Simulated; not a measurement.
# Si4Ta4Ir4, a composed functional: a self-consistent calculation at fixed positions

Program: an electronic-structure code (development build), plane waves with its own PAW datasets. The cell is strained, with displaced atoms. It was generated, and needn't be a real material.

## Input

Lengths are in Å, energies in eV and positions fractional. Keys for the starting density, mixing and convergence are left out.

```yaml
crystal:
  lattice:
    - [6.405321, 0.024966, -0.012759]
    - [0.014816, 3.800945, -0.015272]
    - [-0.014532, -0.02931, 7.284488]
  atoms:
    - { symbol: Si, position: [0.730386, 0.257506, 0.393906] }
    - { symbol: Si, position: [0.766927, 0.763144, 0.875795] }
    - { symbol: Si, position: [0.231587, 0.24502, 0.123907] }
    - { symbol: Si, position: [0.266603, 0.730898, 0.615648] }
    - { symbol: Ta, position: [0.973513, 0.243314, 0.668341] }
    - { symbol: Ta, position: [0.510112, 0.739265, 0.171909] }
    - { symbol: Ta, position: [0.467029, 0.247501, 0.839525] }
    - { symbol: Ta, position: [0.016766, 0.77913, 0.334955] }
    - { symbol: Ir, position: [0.361884, 0.263497, 0.442943] }
    - { symbol: Ir, position: [0.157526, 0.738737, 0.950144] }
    - { symbol: Ir, position: [0.850532, 0.285719, 0.061446] }
    - { symbol: Ir, position: [0.63805, 0.743731, 0.563756] }
kpoints:
  mp_grid: { grid: [3, 5, 3], shift: [0.0, 0.5, 0.0] }
magnetization:
  spin_polarized: false
scf:
  occupations: { method: fermi_dirac }
  lower_state_search: "off"
hamiltonian:
  pseudopotentials: { kind: paw }
  xc: { exchange: r2scan, correlation: pbesol }
basis:
  ecutwfc: 500
```

## Result

- Free energy: -90247.5985 eV per cell, -7520.6332 eV per atom (its zero depends on the PAW datasets)
- Energy extrapolated to zero smearing: -90247.5431 eV per cell
- Valence electrons: 136
- k-points at the start of the run: 23
- Spin: not polarised

Electrons near each atom are the smooth valence density's integral over a sphere (radii in Å: Si 1.40, Ta 1.40, Ir 1.40). The spheres may overlap, only waves up to 11 Å⁻¹ are summed, and the values aren't ionic charges.

| Atom | Electrons |
|---|---|
| Si 1 | 4.39 |
| Si 2 | 4.20 |
| Si 3 | 4.42 |
| Si 4 | 4.34 |
| Ta 5 | 11.19 |
| Ta 6 | 11.19 |
| Ta 7 | 11.19 |
| Ta 8 | 11.18 |
| Ir 9 | 16.51 |
| Ir 10 | 16.45 |
| Ir 11 | 16.36 |
| Ir 12 | 16.53 |

Long-wave Fourier components of the smooth valence density, as the integral over the cell of the density times exp(-iG·r), in electrons:

| h k l | d, Å | Re | Im |
|---|---|---|---|
| 0 0 1 | 7.284 | 0.01 | -0.59 |
| 1 0 0 | 6.405 | -2.28 | -1.34 |
| 1 0 -1 | 4.819 | 12.9 | -1.10 |
| 1 0 1 | 4.801 | 12.1 | -2.17 |
| 0 1 0 | 3.801 | -3.74 | 0.12 |
| 0 0 2 | 3.642 | 20.0 | -1.36 |
| 0 1 -1 | 3.381 | -8.40 | -0.32 |
| 0 1 1 | 3.359 | 3.40 | 0.65 |
| 1 1 0 | 3.280 | 2.16 | -1.40 |
| 1 -1 0 | 3.257 | 0.02 | -0.40 |
| 2 0 0 | 3.203 | 10.9 | 3.14 |
| 1 0 -2 | 3.171 | -21.3 | -0.48 |
| 1 0 2 | 3.161 | 19.5 | -1.99 |
| 1 1 -1 | 3.001 | 21.4 | 0.64 |

This state isn't known to be the ground state.
